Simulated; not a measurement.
# F10Ir4Sb2, r2SCAN: a self-consistent calculation at fixed positions

Program: an electronic-structure code (development build), plane waves with its own PAW datasets. The cell is disordered. It was generated, and needn't be a real material.

## Input

Lengths are in Å, energies in eV and positions fractional. Keys for the starting density, mixing and convergence are left out.

```yaml
crystal:
  lattice:
    - [4.721012, -0.165843, 0.028357]
    - [-0.623834, 6.221055, 0.625235]
    - [0.586196, 0.242632, 6.820617]
  atoms:
    - { symbol: F, position: [0.324473, 0.13265, 0.894474] }
    - { symbol: F, position: [0.720926, 0.89028, 0.746298] }
    - { symbol: F, position: [0.181684, 0.70303, 0.409407] }
    - { symbol: F, position: [0.693576, 0.220575, 0.836458] }
    - { symbol: F, position: [0.334914, 0.366215, 0.015116] }
    - { symbol: F, position: [0.04963, 0.292732, 0.881021] }
    - { symbol: F, position: [0.155405, 0.172188, 0.675233] }
    - { symbol: F, position: [0.992242, 0.258642, 0.142243] }
    - { symbol: Ir, position: [0.304554, 0.786414, 0.065918] }
    - { symbol: Ir, position: [0.374947, 0.140441, 0.308072] }
    - { symbol: Ir, position: [0.790074, 0.569497, 0.948691] }
    - { symbol: Ir, position: [0.884468, 0.361664, 0.456974] }
    - { symbol: Sb, position: [0.394933, 0.52274, 0.655306] }
    - { symbol: Sb, position: [0.750338, 0.79767, 0.323323] }
    - { symbol: F, position: [0.317625, 0.885759, 0.597565] }
    - { symbol: F, position: [0.990938, 0.978768, 0.546411] }
kpoints:
  mp_grid: { grid: [4, 3, 3], shift: [0.5, 0.5, 0.5] }
magnetization:
  spin_polarized: false
scf:
  occupations: { method: cold, width: 0.0208 }
  lower_state_search: "off"
hamiltonian:
  pseudopotentials: { kind: paw }
  xc: r2scan
basis:
  ecutwfc: 500
```

## Result

- Free energy: -68847.7471 eV per cell, -4302.9842 eV per atom (its zero depends on the PAW datasets)
- Energy extrapolated to zero smearing: -68847.7475 eV per cell
- Valence electrons: 168
- k-points at the start of the run: 18
- Spin: not polarised

Electrons near each atom are the smooth valence density's integral over a sphere (radii in Å: F 0.96, Ir 1.40, Sb 1.40). The spheres may overlap, only waves up to 11 Å⁻¹ are summed, and the values aren't ionic charges.

| Atom | Electrons |
|---|---|
| F 1 | 6.69 |
| F 2 | 6.61 |
| F 3 | 6.76 |
| F 4 | 6.62 |
| F 5 | 6.75 |
| F 6 | 6.77 |
| F 7 | 6.74 |
| F 8 | 6.70 |
| Ir 9 | 15.51 |
| Ir 10 | 15.45 |
| Ir 11 | 15.50 |
| Ir 12 | 15.53 |
| Sb 13 | 12.87 |
| Sb 14 | 12.91 |
| F 15 | 6.72 |
| F 16 | 6.72 |

Long-wave Fourier components of the smooth valence density, as its integral over the cell times exp(-iG·r), in electrons:

| h k l | d, Å | Re | Im |
|---|---|---|---|
| 0 0 1 | 6.755 | -1.19 | 2.97 |
| 0 1 0 | 6.166 | -1.99 | -7.20 |
| 0 1 1 | 4.908 | -1.92 | -8.61 |
| 1 0 0 | 4.654 | 2.93 | -12.3 |
| 0 1 -1 | 4.268 | -17.5 | 4.11 |
| 1 0 1 | 4.044 | -8.88 | -3.71 |
| 1 -1 0 | 4.008 | 1.68 | -1.82 |
| 1 0 -1 | 3.651 | -5.94 | 0.12 |
| 1 1 0 | 3.478 | -10.4 | -22.8 |
| 1 -1 1 | 3.451 | -9.55 | 5.35 |
| 1 -1 -1 | 3.442 | 8.14 | -15.4 |
| 0 0 2 | 3.378 | 11.4 | 11.4 |
| 1 1 1 | 3.316 | -9.46 | 5.62 |
| 0 1 2 | 3.154 | -7.04 | 2.78 |

This state isn't known to be the ground state.
